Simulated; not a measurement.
# DyBr6YbRb2, a composed functional: a self-consistent calculation at fixed positions

Program: an electronic-structure code (development build), plane waves with its own PAW datasets. The cell is a known structure type with other elements put in, at an estimated volume. It was generated, and needn't be a real material.

## Input

Lengths are in Å, energies in eV and positions fractional. Keys for the starting density, mixing and convergence are left out.

```yaml
crystal:
  lattice:
    - [0.0, 7.75968109, 0.0]
    - [7.75968109, 0.0, 0.0]
    - [3.87984054, 3.87984054, -5.55947532]
  atoms:
    - { symbol: Dy, position: [0.0, 0.0, 0.0] }
    - { symbol: Br, position: [0.2501, 0.2501, 0.4998] }
    - { symbol: Br, position: [0.7499, 0.7499, 0.5002] }
    - { symbol: Yb, position: [0.5, 0.5, 0.0] }
    - { symbol: Br, position: [0.2507, 0.2507, 0.0] }
    - { symbol: Br, position: [0.2507, 0.7493, 0.0] }
    - { symbol: Br, position: [0.7493, 0.7493, 0.0] }
    - { symbol: Br, position: [0.7493, 0.2507, 0.0] }
    - { symbol: Rb, position: [0.75, 0.25, 0.5] }
    - { symbol: Rb, position: [0.25, 0.75, 0.5] }
kpoints:
  mp_grid: { grid: [3, 3, 3], shift: [0.0, 0.0, 0.0] }
magnetization:
  spin_polarized: false
scf:
  occupations: { method: gaussian, width: 0.0118 }
  lower_state_search: standard
hamiltonian:
  pseudopotentials: { kind: paw }
  xc: { exchange: r2scan, correlation: pbesol }
basis:
  ecutwfc: 500
```

## Result

- Free energy: -47826.7848 eV per cell, -4782.6785 eV per atom (its zero depends on the PAW datasets)
- Energy extrapolated to zero smearing: -47826.7801 eV per cell
- Valence electrons: 104
- k-points at the start of the run: 14 (the crystal's symmetry wasn't imposed)
- Spin: not polarised

Electrons near each atom are the smooth valence density's integral over a sphere (radii in Å: Dy 1.40, Br 1.40, Yb 1.40, Rb 1.40). The spheres may overlap, only waves up to 11 Å⁻¹ are summed, and the values aren't ionic charges.

| Atom | Electrons |
|---|---|
| Dy 1 | 18.02 |
| Br 2 | 6.22 |
| Br 3 | 6.22 |
| Yb 4 | 22.21 |
| Br 5 | 6.23 |
| Br 6 | 6.23 |
| Br 7 | 6.23 |
| Br 8 | 6.23 |
| Rb 9 | 7.44 |
| Rb 10 | 7.44 |

Long-wave Fourier components of the smooth valence density, as its integral over the cell times exp(-iG·r), in electrons:

| h k l | d, Å | Re | Im |
|---|---|---|---|
| 0 1 0 | 6.363 | -4.12 | 0.00 |
| 1 0 0 | 6.363 | -4.12 | 0.00 |
| 0 1 1 | 6.363 | -4.12 | 0.00 |
| 1 0 1 | 6.363 | -4.12 | 0.00 |
| 0 0 1 | 5.559 | 35.4 | 0.00 |
| 1 1 1 | 5.487 | 35.2 | 0.00 |
| 1 -1 0 | 5.487 | 35.2 | 0.00 |
| 1 1 0 | 3.905 | 36.0 | 0.00 |
| 1 -1 1 | 3.905 | 36.0 | 0.00 |
| 1 -1 -1 | 3.905 | 36.0 | 0.00 |
| 1 1 2 | 3.905 | 36.0 | 0.00 |
| 0 2 1 | 3.880 | 35.9 | 0.00 |
| 2 0 1 | 3.880 | 35.9 | 0.00 |
| 0 1 -1 | 3.344 | -3.91 | 0.00 |

This state isn't known to be the ground state.
